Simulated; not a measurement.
# Pb2S4N4C4, PBE: a self-consistent calculation at fixed positions

Program: an electronic-structure code (development build), plane waves with its own PAW datasets. The cell is strained, with displaced atoms. It was generated, and needn't be a real material.

## Input

Lengths are in Å, energies in eV and positions fractional. Keys for the starting density, mixing and convergence are left out.

```yaml
crystal:
  lattice:
    - [4.861143, 3.39826, -0.036368]
    - [4.86834, -3.408853, -0.094001]
    - [0.506427, -0.072638, -8.320686]
  atoms:
    - { symbol: Pb, position: [0.904618, 0.089691, 0.740884] }
    - { symbol: Pb, position: [0.13588, 0.896116, 0.231128] }
    - { symbol: S, position: [0.755895, 0.655685, 0.667435] }
    - { symbol: S, position: [0.359838, 0.22947, 0.82934] }
    - { symbol: S, position: [0.228262, 0.360836, 0.345649] }
    - { symbol: S, position: [0.629796, 0.789464, 0.179352] }
    - { symbol: "N", position: [0.286639, 0.819987, 0.546741] }
    - { symbol: "N", position: [0.189641, 0.715601, 0.948699] }
    - { symbol: "N", position: [0.730467, 0.167473, 0.432573] }
    - { symbol: "N", position: [0.82954, 0.26762, 0.04147] }
    - { symbol: C, position: [0.480795, 0.740868, 0.590773] }
    - { symbol: C, position: [0.232372, 0.504667, 0.897491] }
    - { symbol: C, position: [0.528284, 0.252718, 0.407392] }
    - { symbol: C, position: [0.743796, 0.523445, 0.101167] }
kpoints:
  mp_grid: { grid: [3, 3, 2], shift: [0.0, 0.5, 0.5] }
magnetization:
  spin_polarized: false
scf:
  occupations: { method: fermi_dirac }
  lower_state_search: "off"
hamiltonian:
  pseudopotentials: { kind: paw }
  xc: pbe
basis:
  ecutwfc: 420
```

## Result

- Free energy: -29955.1217 eV per cell, -2139.6516 eV per atom (its zero depends on the PAW datasets)
- Energy extrapolated to zero smearing: -29955.1217 eV per cell
- Valence electrons: 88
- k-points at the start of the run: 9
- Spin: not polarised

Electrons near each atom are the smooth valence density's integral over a sphere (radii in Å: Pb 1.40, S 1.32, N 1.02, C 1.06). The spheres may overlap, only waves up to 11 Å⁻¹ are summed, and the values aren't ionic charges.

| Atom | Electrons |
|---|---|
| Pb 1 | 11.71 |
| Pb 2 | 11.75 |
| S 3 | 5.55 |
| S 4 | 5.53 |
| S 5 | 5.41 |
| S 6 | 5.56 |
| N 7 | 5.35 |
| N 8 | 5.03 |
| N 9 | 5.33 |
| N 10 | 4.59 |
| C 11 | 4.86 |
| C 12 | 4.35 |
| C 13 | 4.74 |
| C 14 | 3.80 |

Long-wave Fourier components of the smooth valence density, as the integral over the cell of the density times exp(-iG·r), in electrons:

| h k l | d, Å | Re | Im |
|---|---|---|---|
| 0 0 1 | 8.312 | -0.14 | -0.14 |
| 0 1 0 | 5.575 | 10.2 | 1.59 |
| 1 0 0 | 5.570 | 7.12 | -2.26 |
| 1 1 0 | 4.852 | 20.5 | -1.66 |
| 0 1 1 | 4.756 | -0.67 | 0.46 |
| 1 0 1 | 4.689 | 1.65 | 0.48 |
| 1 0 -1 | 4.567 | 13.0 | -3.13 |
| 0 1 -1 | 4.513 | -10.7 | 1.12 |
| 1 1 1 | 4.332 | -2.04 | -0.10 |
| 0 0 2 | 4.156 | -9.67 | -1.55 |
| 1 1 -1 | 4.061 | 2.18 | -0.10 |
| 0 1 2 | 3.426 | 2.84 | -3.29 |
| 1 -1 0 | 3.403 | -2.06 | 1.65 |
| 1 0 2 | 3.377 | 1.09 | -0.95 |

This state isn't known to be the ground state.
